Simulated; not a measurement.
# ZrBr2O2, r2SCAN: a self-consistent calculation at fixed positions

Program: an electronic-structure code (development build), plane waves with its own PAW datasets. The system is an isolated atom, molecule or cluster in a periodic box.

## Input

Lengths are in Å, energies in eV and positions fractional. Keys for the starting density, mixing and convergence are left out.

```yaml
crystal:
  lattice:
    - [13.210498, 0.0, 0.0]
    - [0.0, 13.114956, 0.0]
    - [0.0, 0.0, 13.072307]
  atoms:
    - { symbol: Zr, position: [0.508330437, 0.531808101, 0.496207513] }
    - { symbol: Br, position: [0.637340305, 0.365301659, 0.423803804] }
    - { symbol: Br, position: [0.362659695, 0.450041454, 0.633506548] }
    - { symbol: O, position: [0.43534697, 0.604611873, 0.366493452] }
    - { symbol: O, position: [0.615128051, 0.634698341, 0.560131552] }
kpoints:
  mp_grid: { grid: [1, 1, 1], shift: [0.0, 0.0, 0.0] }
magnetization:
  spin_polarized: false
scf:
  occupations: { method: gaussian, width: 0.0672 }
  lower_state_search: "off"
hamiltonian:
  pseudopotentials: { kind: paw }
  xc: r2scan
basis:
  ecutwfc: 500
```

## Result

- Free energy: -10914.2572 eV per cell, -2182.8514 eV per atom (its zero depends on the PAW datasets)
- Energy extrapolated to zero smearing: -10914.2141 eV per cell
- Valence electrons: 38
- k-points at the start of the run: 1
- Spin: not polarised

Electrons near each atom are the smooth valence density's integral over a sphere (radii in Å: Zr 1.40, Br 1.40, O 0.95). The spheres may overlap, only waves up to 11 Å⁻¹ are summed, and the values aren't ionic charges.

| Atom | Electrons |
|---|---|
| Zr 1 | 9.68 |
| Br 2 | 5.91 |
| Br 3 | 5.95 |
| O 4 | 5.33 |
| O 5 | 5.35 |

Long-wave Fourier components of the smooth valence density, as its integral over the cell times exp(-iG·r), in electrons:

| h k l | d, Å | Re | Im |
|---|---|---|---|
| 1 0 0 | 13.210 | -29.8 | 2.20 |
| 0 1 0 | 13.115 | -30.4 | 3.38 |
| 0 0 1 | 13.072 | -31.1 | -0.64 |
| 1 1 0 | 9.307 | 24.7 | -4.25 |
| 1 -1 0 | 9.307 | 23.8 | 4.48 |
| 1 0 1 | 9.292 | 27.3 | -2.23 |
| 1 0 -1 | 9.292 | 22.1 | -5.23 |
| 0 1 1 | 9.259 | 25.3 | -3.36 |
| 0 1 -1 | 9.259 | 24.5 | -2.83 |
| 1 1 1 | 7.582 | -23.6 | -0.34 |
| 1 1 -1 | 7.582 | -17.2 | 10.8 |
| 1 -1 1 | 7.582 | -21.5 | 1.80 |
| 1 -1 -1 | 7.582 | -18.4 | -6.38 |
| 2 0 0 | 6.605 | 12.4 | -2.53 |

This state isn't known to be the ground state.
